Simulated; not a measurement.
# Rb3I6Sc, r2SCAN with spin-orbit coupling: a self-consistent calculation at fixed positions

Program: an electronic-structure code (development build), plane waves with its own PAW datasets. The cell is a known structure type with other elements put in, at an estimated volume. It was generated, and needn't be a real material.

## Input

Lengths are in Å, energies in eV and positions fractional. Keys for the starting density, mixing and convergence are left out.

```yaml
crystal:
  lattice:
    - [0.0, 5.806646, 5.806646]
    - [5.806646, 0.0, 5.806646]
    - [5.806646, 5.806646, 0.0]
  atoms:
    - { symbol: Rb, position: [0.25, 0.25, 0.25] }
    - { symbol: Rb, position: [0.75, 0.75, 0.75] }
    - { symbol: Rb, position: [0.5, 0.5, 0.5] }
    - { symbol: I, position: [0.2299, 0.7701, 0.7701] }
    - { symbol: I, position: [0.7701, 0.2299, 0.7701] }
    - { symbol: I, position: [0.7701, 0.2299, 0.2299] }
    - { symbol: I, position: [0.2299, 0.7701, 0.2299] }
    - { symbol: I, position: [0.7701, 0.7701, 0.2299] }
    - { symbol: I, position: [0.2299, 0.2299, 0.7701] }
    - { symbol: Sc, position: [0.0, 0.0, 0.0] }
kpoints:
  mp_grid: { grid: [3, 3, 3], shift: [0.0, 0.0, 0.0] }
magnetization:
  noncollinear: true
  spin_orbit: true
scf:
  occupations: { method: fermi_dirac }
hamiltonian:
  pseudopotentials: { kind: paw_fr }
  xc: r2scan
basis:
  ecutwfc: 500
```

## Result

- Free energy: -57071.6480 eV per cell, -5707.1648 eV per atom (its zero depends on the PAW datasets)
- Energy extrapolated to zero smearing: -57071.6480 eV per cell
- Valence electrons: 140
- k-points at the start of the run: 4
- Spin: spinor wavefunctions, with every site's spin moment under 0.01 μB

Electrons near each atom are the smooth valence density's integral over a sphere (radii in Å: Rb 1.40, I 1.40, Sc 1.40). The spheres may overlap, only waves up to 11 Å⁻¹ are summed, and the values aren't ionic charges.

| Atom | Electrons |
|---|---|
| Rb 1 | 7.44 |
| Rb 2 | 7.44 |
| Rb 3 | 7.59 |
| I 4 | 15.23 |
| I 5 | 15.23 |
| I 6 | 15.23 |
| I 7 | 15.23 |
| I 8 | 15.23 |
| I 9 | 15.23 |
| Sc 10 | 9.83 |

Long-wave Fourier components of the smooth valence density, as its integral over the cell times exp(-iG·r), in electrons:

| h k l | d, Å | Re | Im |
|---|---|---|---|
| 0 1 0 | 6.705 | 13.5 | 0.00 |
| 1 0 0 | 6.705 | 13.5 | 0.00 |
| 0 0 1 | 6.705 | 13.5 | 0.00 |
| 1 1 1 | 6.705 | 13.5 | 0.00 |
| 0 1 1 | 5.807 | 32.4 | 0.00 |
| 1 0 1 | 5.807 | 32.4 | 0.00 |
| 1 1 0 | 5.807 | 32.4 | 0.00 |
| 0 1 -1 | 4.106 | 0.98 | 0.00 |
| 1 0 -1 | 4.106 | 0.98 | 0.00 |
| 1 1 2 | 4.106 | 0.98 | 0.00 |
| 1 2 1 | 4.106 | 0.98 | 0.00 |
| 1 -1 0 | 4.106 | 0.98 | 0.00 |
| 2 1 1 | 4.106 | 0.98 | 0.00 |
| 0 2 1 | 3.502 | -0.61 | 0.00 |

This state isn't known to be the ground state.
